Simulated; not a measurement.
# ReO6MgSr2, PBE0: a self-consistent calculation at fixed positions

Program: an electronic-structure code (development build), plane waves with its own PAW datasets. The cell matches entry 1532707 of the Crystallography Open Database, at 1.016 times its volume per atom.

## Input

Lengths are in Å, energies in eV and positions fractional. Keys for the starting density, mixing and convergence are left out.

```yaml
crystal:
  lattice:
    - [0.0, 5.600173, 0.0]
    - [5.600173, 0.0, 0.0]
    - [2.800086, 2.800086, -3.982487]
  atoms:
    - { symbol: Re, position: [0.0, 0.0, 0.0] }
    - { symbol: O, position: [0.2466, 0.2466, 0.0] }
    - { symbol: O, position: [0.2466, 0.7534, 0.0] }
    - { symbol: O, position: [0.7534, 0.7534, 0.0] }
    - { symbol: O, position: [0.7534, 0.2466, 0.0] }
    - { symbol: Mg, position: [0.5, 0.5, 0.0] }
    - { symbol: O, position: [0.2471, 0.2471, 0.5058] }
    - { symbol: O, position: [0.7529, 0.7529, 0.4942] }
    - { symbol: Sr, position: [0.75, 0.25, 0.5] }
    - { symbol: Sr, position: [0.25, 0.75, 0.5] }
kpoints:
  mp_grid: { grid: [2, 2, 3], shift: [0, 0, 0] }
magnetization:
  spin_polarized: false
scf:
  occupations: { method: fermi_dirac, width: 0.121 }
hamiltonian:
  pseudopotentials: { kind: paw }
  xc: pbe0
basis:
  ecutwfc: 420
```

## Result

The hybrid ran on the mesh above. Its free energy and density were then corrected to a 4×4×5 mesh, by adding the change that a PBE run showed between the two meshes.

- Free energy: -23296.7135 eV per cell, -2329.6714 eV per atom (its zero depends on the PAW datasets)
- Valence electrons: 81
- k-points at the start of the run: 6
- Spin: not polarised

Electrons near each atom are the smooth valence density's integral over a sphere (radii in Å: Re 1.40, O 0.95, Mg 1.40, Sr 1.40). The spheres may overlap, only waves up to 11 Å⁻¹ are summed, and the values aren't ionic charges.

| Atom | Electrons |
|---|---|
| Re 1 | 14.31 |
| O 2 | 5.76 |
| O 3 | 5.76 |
| O 4 | 5.76 |
| O 5 | 5.76 |
| Mg 6 | 10.07 |
| O 7 | 5.75 |
| O 8 | 5.75 |
| Sr 9 | 8.00 |
| Sr 10 | 8.00 |

Long-wave Fourier components of the smooth valence density, as the integral over the cell of the density times exp(-iG·r), in electrons:

| h k l | d, Å | Re | Im |
|---|---|---|---|
| 0 1 1 | 4.581 | 3.31 | 0.00 |
| 0 1 0 | 4.581 | 3.31 | 0.00 |
| 1 0 0 | 4.581 | 3.31 | 0.00 |
| 1 0 1 | 4.581 | 3.31 | 0.00 |
| 0 0 1 | 3.982 | 16.2 | 0.00 |
| 1 1 1 | 3.960 | 16.1 | 0.00 |
| 1 -1 0 | 3.960 | 16.2 | 0.00 |
| 1 1 0 | 2.808 | 14.1 | 0.00 |
| 1 -1 -1 | 2.808 | 14.1 | 0.00 |
| 1 1 2 | 2.808 | 14.1 | 0.00 |
| 1 -1 1 | 2.808 | 14.1 | 0.00 |
| 0 2 1 | 2.800 | 14.1 | 0.00 |
| 2 0 1 | 2.800 | 14.1 | 0.00 |
| 0 1 2 | 2.399 | -0.45 | 0.00 |

This state isn't known to be the ground state.
